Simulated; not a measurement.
# F4S4Au6, a composed functional: a self-consistent calculation at fixed positions

Program: an electronic-structure code (development build), plane waves with its own PAW datasets. The cell is a known structure type with other elements put in, then strained and with its atoms displaced. It was generated, and needn't be a real material.

## Input

Lengths are in Å, energies in eV and positions fractional. Keys for the starting density, mixing and convergence are left out.

```yaml
crystal:
  lattice:
    - [-3.671308, 3.678273, 3.715599]
    - [3.630367, -3.83629, 3.832675]
    - [3.599062, 3.764044, -3.873616]
  atoms:
    - { symbol: F, position: [0.081151, 0.098702, 0.074171] }
    - { symbol: F, position: [0.518516, 0.985687, 0.444622] }
    - { symbol: F, position: [0.415548, 0.460449, 0.96751] }
    - { symbol: F, position: [0.043266, 0.45382, 0.526525] }
    - { symbol: S, position: [0.584414, 0.573744, 0.582544] }
    - { symbol: S, position: [0.482294, 0.963484, 0.908885] }
    - { symbol: S, position: [0.935243, 0.490863, 0.035586] }
    - { symbol: S, position: [0.006787, 0.932635, 0.499991] }
    - { symbol: Au, position: [0.266499, 0.611392, 0.300642] }
    - { symbol: Au, position: [0.757351, 0.922215, 0.167181] }
    - { symbol: Au, position: [0.331514, 0.272421, 0.598718] }
    - { symbol: Au, position: [0.195449, 0.767061, 0.936821] }
    - { symbol: Au, position: [0.570804, 0.339146, 0.201513] }
    - { symbol: Au, position: [0.952046, 0.194876, 0.786998] }
kpoints:
  mp_grid: { grid: [4, 4, 4], shift: [0.0, 0.5, 0.5] }
magnetization:
  spin_polarized: false
scf:
  occupations: { method: fermi_dirac }
  lower_state_search: "off"
hamiltonian:
  pseudopotentials: { kind: paw }
  xc:
    exchange: { pbe: { weight: 1.0, kappa: 1.152, mu: 0.2358 } }
    correlation: pbe
basis:
  ecutwfc: 420
```

## Result

- Free energy: -85967.0415 eV per cell, -6140.5030 eV per atom (its zero depends on the PAW datasets)
- Energy extrapolated to zero smearing: -85966.8926 eV per cell
- Valence electrons: 166
- k-points at the start of the run: 32
- Spin: not polarised

Electrons near each atom are the smooth valence density's integral over a sphere (radii in Å: F 0.96, S 1.32, Au 1.40). The spheres may overlap, only waves up to 11 Å⁻¹ are summed, and the values aren't ionic charges.

| Atom | Electrons |
|---|---|
| F 1 | 6.67 |
| F 2 | 6.70 |
| F 3 | 6.78 |
| F 4 | 6.65 |
| S 5 | 5.70 |
| S 6 | 6.38 |
| S 7 | 6.78 |
| S 8 | 5.99 |
| Au 9 | 18.54 |
| Au 10 | 18.16 |
| Au 11 | 18.25 |
| Au 12 | 18.19 |
| Au 13 | 18.10 |
| Au 14 | 18.32 |

Long-wave Fourier components of the smooth valence density, as its integral over the cell times exp(-iG·r), in electrons:

| h k l | d, Å | Re | Im |
|---|---|---|---|
| 0 1 -1 | 5.411 | -8.23 | 7.31 |
| 1 0 -1 | 5.250 | -3.95 | -13.2 |
| 1 -1 0 | 5.236 | 2.80 | 18.2 |
| 0 1 0 | 5.189 | -2.47 | -12.6 |
| 1 0 0 | 5.187 | -2.29 | -21.1 |
| 0 0 1 | 5.132 | 12.3 | -12.2 |
| 1 1 -1 | 3.771 | -2.33 | 4.75 |
| 1 -1 1 | 3.718 | -6.65 | 2.09 |
| 1 -1 -1 | 3.614 | -5.02 | -4.27 |
| 1 1 -2 | 3.095 | -28.3 | -25.3 |
| 0 2 -1 | 3.092 | -13.9 | 27.2 |
| 1 -2 1 | 3.087 | -8.18 | -26.6 |
| 0 1 -2 | 3.056 | 23.1 | 12.7 |
| 2 0 -1 | 3.030 | 11.2 | -23.6 |

This state isn't known to be the ground state.
